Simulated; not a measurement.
# AgBa, r2SCAN: a self-consistent calculation at fixed positions

Program: an electronic-structure code (development build), plane waves with its own PAW datasets. The cell is a known structure type with other elements put in, then strained and with its atoms displaced. It was generated, and needn't be a real material.

## Input

Lengths are in Å, energies in eV and positions fractional. Keys for the starting density, mixing and convergence are left out.

```yaml
crystal:
  lattice:
    - [3.774141, 0.100132, -0.055497]
    - [0.100132, 3.876785, 0.051881]
    - [-0.055497, 0.051881, 3.874475]
  atoms:
    - { symbol: Ag, position: [0.984269, 0.983487, 0.988953] }
    - { symbol: Ba, position: [0.516254, 0.499212, 0.51543] }
kpoints:
  mp_grid: { grid: [5, 5, 5], shift: [0.0, 0.5, 0.0] }
magnetization:
  spin_polarized: false
scf:
  occupations: { method: fermi_dirac, width: 0.0446 }
  lower_state_search: "off"
hamiltonian:
  pseudopotentials: { kind: paw }
  xc: r2scan
basis:
  ecutwfc: 500
```

## Result

- Free energy: -13568.5980 eV per cell, -6784.2990 eV per atom (its zero depends on the PAW datasets)
- Energy extrapolated to zero smearing: -13568.5935 eV per cell
- Valence electrons: 29
- k-points at the start of the run: 63
- Spin: not polarised

Electrons near each atom are the smooth valence density's integral over a sphere (radii in Å: Ag 1.40, Ba 1.40). The spheres may overlap, only waves up to 11 Å⁻¹ are summed, and the values aren't ionic charges.

| Atom | Electrons |
|---|---|
| Ag 1 | 18.14 |
| Ba 2 | 7.44 |

Long-wave Fourier components of the smooth valence density, as the integral over the cell of the density times exp(-iG·r), in electrons:

| h k l | d, Å | Re | Im |
|---|---|---|---|
| 0 0 1 | 3.872 | 9.79 | 1.51 |
| 0 1 0 | 3.872 | 9.75 | 1.51 |
| 1 0 0 | 3.769 | 9.72 | 1.93 |
| 0 1 1 | 2.777 | 14.6 | 1.79 |
| 1 1 0 | 2.775 | 14.5 | 2.12 |
| 1 0 -1 | 2.742 | 14.6 | 0.33 |
| 0 1 -1 | 2.700 | 14.3 | 0.67 |
| 1 0 1 | 2.661 | 13.9 | 1.41 |
| 1 -1 0 | 2.632 | 13.9 | -0.33 |
| 1 1 -1 | 2.258 | 7.86 | 1.28 |
| 1 1 1 | 2.253 | 7.61 | 2.93 |
| 1 -1 -1 | 2.218 | 7.84 | -0.69 |
| 1 -1 1 | 2.137 | 7.68 | 0.87 |
| 0 0 2 | 1.936 | 8.60 | 0.97 |

This state isn't known to be the ground state.
